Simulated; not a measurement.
# Ba2Ca4Cl2O6, a composed functional: a self-consistent calculation at fixed positions

Program: an electronic-structure code (development build), plane waves with its own PAW datasets. The cell is a known structure type with other elements put in, at an estimated volume. It was generated, and needn't be a real material.

## Input

Lengths are in Å, energies in eV and positions fractional. Keys for the starting density, mixing and convergence are left out.

```yaml
crystal:
  lattice:
    - [3.966346, 0.0, 0.0]
    - [-1.983173, 3.434958, 0.0]
    - [0.0, 0.0, 19.028157]
  atoms:
    - { symbol: Ba, position: [0.66667, 0.33333, 0.75] }
    - { symbol: Ba, position: [0.33333, 0.66667, 0.25] }
    - { symbol: Ca, position: [0.33333, 0.66667, 0.60842] }
    - { symbol: Ca, position: [0.66667, 0.33333, 0.10842] }
    - { symbol: Ca, position: [0.33333, 0.66667, 0.89158] }
    - { symbol: Ca, position: [0.66667, 0.33333, 0.39158] }
    - { symbol: Cl, position: [0.0, 0.0, 0.5] }
    - { symbol: Cl, position: [0.0, 0.0, 0.0] }
    - { symbol: O, position: [0.66667, 0.33333, 0.6353] }
    - { symbol: O, position: [0.33333, 0.66667, 0.1353] }
    - { symbol: O, position: [0.66667, 0.33333, 0.8647] }
    - { symbol: O, position: [0.33333, 0.66667, 0.3647] }
    - { symbol: O, position: [0.33333, 0.66667, 0.75] }
    - { symbol: O, position: [0.66667, 0.33333, 0.25] }
kpoints:
  mp_grid: { grid: [5, 5, 1], shift: [0.0, 0.0, 0.0] }
magnetization:
  spin_polarized: false
scf:
  occupations: { method: methfessel_paxton, width: 0.0216 }
  lower_state_search: "off"
hamiltonian:
  pseudopotentials: { kind: paw }
  xc:
    exchange: { pbe: { weight: 1.0, kappa: 1.184, mu: 0.1044 } }
    correlation: pbe
basis:
  ecutwfc: 420
```

## Result

- Free energy: -24280.1084 eV per cell, -1734.2935 eV per atom (its zero depends on the PAW datasets)
- Energy extrapolated to zero smearing: -24280.1076 eV per cell
- Valence electrons: 110
- k-points at the start of the run: 5
- Spin: not polarised

Electrons near each atom are the smooth valence density's integral over a sphere (radii in Å: Ba 1.40, Ca 1.40, Cl 1.28, O 0.95). The spheres may overlap, only waves up to 11 Å⁻¹ are summed, and the values aren't ionic charges.

| Atom | Electrons |
|---|---|
| Ba 1 | 7.91 |
| Ba 2 | 7.91 |
| Ca 3 | 8.49 |
| Ca 4 | 8.49 |
| Ca 5 | 8.49 |
| Ca 6 | 8.49 |
| Cl 7 | 6.20 |
| Cl 8 | 6.20 |
| O 9 | 5.63 |
| O 10 | 5.63 |
| O 11 | 5.63 |
| O 12 | 5.63 |
| O 13 | 5.65 |
| O 14 | 5.65 |

Long-wave Fourier components of the smooth valence density, as its integral over the cell times exp(-iG·r), in electrons:

| h k l | d, Å | Re | Im |
|---|---|---|---|
| 0 0 2 | 9.514 | -11.8 | 0.00 |
| 0 0 4 | 4.757 | -14.4 | 0.00 |
| 0 1 0 | 3.435 | -23.5 | 0.00 |
| 1 0 0 | 3.435 | -23.5 | 0.00 |
| 1 -1 0 | 3.435 | -23.5 | 0.00 |
| 0 1 1 | 3.380 | -1.67 | 0.00 |
| 0 1 -1 | 3.380 | 1.67 | 0.00 |
| 1 0 1 | 3.380 | 1.67 | 0.00 |
| 1 0 -1 | 3.380 | -1.67 | 0.00 |
| 1 -1 1 | 3.380 | -1.67 | 0.00 |
| 1 -1 -1 | 3.380 | 1.67 | 0.00 |
| 0 1 2 | 3.231 | 15.4 | 0.00 |
| 0 1 -2 | 3.231 | 15.4 | 0.00 |
| 1 0 2 | 3.231 | 15.4 | 0.00 |

This state isn't known to be the ground state.
